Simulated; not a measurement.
# Si2Au2Y, PBE: a self-consistent calculation at fixed positions

Program: an electronic-structure code (development build), plane waves with its own PAW datasets. The cell is a known structure type with other elements put in, then strained and with its atoms displaced. It was generated, and needn't be a real material.

## Input

Lengths are in Å, energies in eV and positions fractional. Keys for the starting density, mixing and convergence are left out.

```yaml
crystal:
  lattice:
    - [-0.021569, 4.223823, 0.053914]
    - [4.002628, -0.021569, -0.01343]
    - [2.006727, 2.036101, -5.097412]
  atoms:
    - { symbol: Si, position: [0.34684, 0.333546, 0.256054] }
    - { symbol: Si, position: [0.61884, 0.652258, 0.733361] }
    - { symbol: Au, position: [0.772717, 0.266192, 0.475164] }
    - { symbol: Au, position: [0.224559, 0.721582, 0.504712] }
    - { symbol: "Y", position: [0.013616, 0.982185, 0.98141] }
kpoints:
  mp_grid: { grid: [5, 5, 4], shift: [0.0, 0.0, 0.0] }
magnetization:
  spin_polarized: false
scf:
  occupations: { method: gaussian, width: 0.046 }
  lower_state_search: "off"
hamiltonian:
  pseudopotentials: { kind: paw }
  xc: pbe
basis:
  ecutwfc: 420
```

## Result

- Free energy: -31420.3495 eV per cell, -6284.0699 eV per atom (its zero depends on the PAW datasets)
- Energy extrapolated to zero smearing: -31420.3484 eV per cell
- Valence electrons: 57
- k-points at the start of the run: 51
- Spin: not polarised

Electrons near each atom are the smooth valence density's integral over a sphere (radii in Å: Si 1.40, Au 1.40, Y 1.40). The spheres may overlap, only waves up to 11 Å⁻¹ are summed, and the values aren't ionic charges.

| Atom | Electrons |
|---|---|
| Si 1 | 3.95 |
| Si 2 | 3.85 |
| Au 3 | 18.36 |
| Au 4 | 18.36 |
| Y 5 | 8.87 |

Long-wave Fourier components of the smooth valence density, as its integral over the cell times exp(-iG·r), in electrons:

| h k l | d, Å | Re | Im |
|---|---|---|---|
| 0 0 1 | 5.116 | -23.8 | -1.05 |
| 1 0 0 | 3.939 | 8.56 | -0.84 |
| 1 0 1 | 3.869 | 2.46 | -0.29 |
| 0 1 1 | 3.735 | 4.80 | 1.40 |
| 0 1 0 | 3.720 | 0.75 | 0.51 |
| 1 -1 0 | 2.920 | -15.9 | -0.17 |
| 1 1 1 | 2.890 | -15.3 | -1.37 |
| 1 0 -1 | 2.687 | 0.56 | -0.56 |
| 1 0 2 | 2.621 | 4.62 | 0.72 |
| 0 1 2 | 2.604 | 5.84 | 1.72 |
| 0 1 -1 | 2.588 | 10.0 | -0.12 |
| 1 -1 -1 | 2.561 | 23.8 | -3.16 |
| 0 0 2 | 2.558 | 22.3 | 3.38 |
| 1 1 0 | 2.530 | 22.6 | 0.92 |

This state isn't known to be the ground state.
